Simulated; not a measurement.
# O4F4H4Bi4, a composed functional: a self-consistent calculation at fixed positions

Program: an electronic-structure code (development build), plane waves with its own PAW datasets. The cell is a known structure type with other elements put in, at an estimated volume. It was generated, and needn't be a real material.

## Input

Lengths are in Å, energies in eV and positions fractional. Keys for the starting density, mixing and convergence are left out.

```yaml
crystal:
  lattice:
    - [5.121293, 0.0, 0.0]
    - [0.0, 6.108816, 0.0]
    - [0.0, 0.0, 7.075701]
  atoms:
    - { symbol: O, position: [0.5348, 0.0965, 0.1222] }
    - { symbol: O, position: [0.9652, 0.9035, 0.6222] }
    - { symbol: O, position: [0.0348, 0.4035, 0.8778] }
    - { symbol: O, position: [0.4652, 0.5965, 0.3778] }
    - { symbol: F, position: [0.4099, 0.1076, 0.6233] }
    - { symbol: F, position: [0.0901, 0.8924, 0.1233] }
    - { symbol: F, position: [0.9099, 0.3924, 0.3767] }
    - { symbol: F, position: [0.5901, 0.6076, 0.8767] }
    - { symbol: H, position: [0.3565, 0.0076, 0.1305] }
    - { symbol: H, position: [0.1435, 0.9924, 0.6305] }
    - { symbol: H, position: [0.8565, 0.4924, 0.8695] }
    - { symbol: H, position: [0.6435, 0.5076, 0.3695] }
    - { symbol: Bi, position: [0.2459, 0.5066, 0.6159] }
    - { symbol: Bi, position: [0.2541, 0.4934, 0.1159] }
    - { symbol: Bi, position: [0.7459, 0.9934, 0.3841] }
    - { symbol: Bi, position: [0.7541, 0.0066, 0.8841] }
kpoints:
  mp_grid: { grid: [4, 3, 3], shift: [0.0, 0.5, 0.5] }
magnetization:
  spin_polarized: false
scf:
  occupations: { method: methfessel_paxton, width: 0.1876 }
  lower_state_search: "off"
hamiltonian:
  pseudopotentials: { kind: paw }
  xc: { exchange: { b88: 0.83, slater: 0.17 }, correlation: pbe }
basis:
  ecutwfc: 420
```

## Result

- Free energy: -54995.0445 eV per cell, -3437.1903 eV per atom (its zero depends on the PAW datasets)
- Energy extrapolated to zero smearing: -54995.0373 eV per cell
- Valence electrons: 116
- k-points at the start of the run: 12
- Spin: not polarised

Electrons near each atom are the smooth valence density's integral over a sphere (radii in Å: O 0.95, F 0.96, H 0.66, Bi 1.40). The spheres may overlap, only waves up to 11 Å⁻¹ are summed, and the values aren't ionic charges.

| Atom | Electrons |
|---|---|
| O 1 | 5.83 |
| O 2 | 5.83 |
| O 3 | 5.83 |
| O 4 | 5.83 |
| F 5 | 6.65 |
| F 6 | 6.65 |
| F 7 | 6.65 |
| F 8 | 6.65 |
| H 9 | 0.85 |
| H 10 | 0.85 |
| H 11 | 0.85 |
| H 12 | 0.85 |
| Bi 13 | 12.76 |
| Bi 14 | 12.76 |
| Bi 15 | 12.76 |
| Bi 16 | 12.76 |

Long-wave Fourier components of the smooth valence density, as its integral over the cell times exp(-iG·r), in electrons:

| h k l | d, Å | Re | Im |
|---|---|---|---|
| 0 1 1 | 4.624 | 0.00 | 1.11 |
| 0 1 -1 | 4.624 | 0.00 | 1.11 |
| 1 0 1 | 4.149 | 0.00 | 1.42 |
| 1 0 -1 | 4.149 | 0.00 | -1.42 |
| 1 1 0 | 3.925 | 0.00 | 30.9 |
| 1 -1 0 | 3.925 | 0.00 | 30.9 |
| 0 0 2 | 3.538 | 5.11 | 0.00 |
| 1 1 1 | 3.432 | -0.48 | -5.98 |
| 1 1 -1 | 3.432 | -0.48 | 5.98 |
| 1 -1 1 | 3.432 | -0.48 | 5.98 |
| 1 -1 -1 | 3.432 | -0.48 | -5.98 |
| 0 1 2 | 3.062 | 0.00 | -2.30 |
| 0 1 -2 | 3.062 | 0.00 | 2.30 |
| 0 2 0 | 3.054 | 45.0 | 0.00 |

This state isn't known to be the ground state.
